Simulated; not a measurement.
# Cu2FeSnS4, r2SCAN +U: a self-consistent calculation at fixed positions

Program: an electronic-structure code (development build), plane waves with its own PAW datasets. The cell is strained, with displaced atoms. It was generated, and needn't be a real material.

## Input

Lengths are in Å, energies in eV and positions fractional. Keys for the starting density, mixing and convergence are left out.

```yaml
crystal:
  lattice:
    - [0.015999, 5.403645, -0.006734]
    - [5.404571, 0.015999, -0.009778]
    - [2.719907, 2.716449, -5.343035]
  atoms:
    - { symbol: Cu, position: [0.760216, 0.25003, 0.503389] }
    - { symbol: Cu, position: [0.265562, 0.738624, 0.49815] }
    - { symbol: Fe, position: [0.00926, 0.017842, 0.008183] }
    - { symbol: Sn, position: [0.508327, 0.490747, 0.007508] }
    - { symbol: S, position: [0.641356, 0.622909, 0.260505] }
    - { symbol: S, position: [0.379107, 0.882448, 0.739831] }
    - { symbol: S, position: [0.112382, 0.131673, 0.257443] }
    - { symbol: S, position: [0.88003, 0.372842, 0.742946] }
kpoints:
  mp_grid: { grid: [4, 4, 4], shift: [0.0, 0.0, 0.0] }
magnetization:
  spin_polarized: true
scf:
  occupations: { method: fermi_dirac }
hamiltonian:
  pseudopotentials: { kind: paw }
  xc: r2scan
  hubbard:
    projectors: all-electron-ortho-atomic
    sites:
      - { species: Cu, l: d, u_eff: 1.8 }
      - { species: Fe, l: d, u_eff: 5.27 }
basis:
  ecutwfc: 500
```

## Result

- Free energy: -27412.1604 eV per cell, -3426.5201 eV per atom (its zero depends on the PAW datasets)
- Energy extrapolated to zero smearing: -27412.1602 eV per cell
- Valence electrons: 92
- k-points at the start of the run: 36
- Spin: collinear
- Total spin moment of the cell: about 4.0 μB

Electrons near each atom are the smooth valence density's integral over a sphere (radii in Å: Cu 1.40, Fe 1.40, Sn 1.40, S 1.32). The spheres may overlap, only waves up to 11 Å⁻¹ are summed, and the values aren't ionic charges. The spin moments are the program's own, from other spheres that don't overlap.

| Atom | Electrons | Spin moment, μB |
|---|---|---|
| Cu 1 | 18.90 | 0.03 |
| Cu 2 | 18.70 | 0.02 |
| Fe 3 | 15.40 | 3.44 |
| Sn 4 | 12.47 | 0.01 |
| S 5 | 5.54 | 0.02 |
| S 6 | 5.49 | 0.02 |
| S 7 | 5.61 | 0.02 |
| S 8 | 5.58 | 0.02 |

Long-wave Fourier components of the smooth valence density, as the integral over the cell of the density times exp(-iG·r), in electrons:

| h k l | d, Å | Re | Im |
|---|---|---|---|
| 0 0 1 | 5.335 | -10.3 | -1.06 |
| 0 1 1 | 4.828 | 4.43 | -2.02 |
| 1 0 1 | 4.825 | 3.46 | -1.01 |
| 1 0 0 | 4.816 | 2.82 | 0.35 |
| 0 1 0 | 4.814 | 1.56 | -2.53 |
| 1 1 1 | 3.833 | -10.0 | -0.91 |
| 1 -1 0 | 3.810 | -9.68 | 3.46 |
| 1 1 2 | 3.119 | 49.5 | 5.79 |
| 1 1 0 | 3.106 | 48.9 | -14.5 |
| 1 -1 -1 | 3.102 | 49.1 | 8.55 |
| 1 -1 1 | 3.099 | 49.0 | -16.0 |
| 0 1 2 | 2.976 | 0.98 | -2.10 |
| 1 0 2 | 2.974 | 3.05 | -0.95 |
| 1 0 -1 | 2.967 | 3.95 | 0.21 |

This state isn't known to be the ground state.
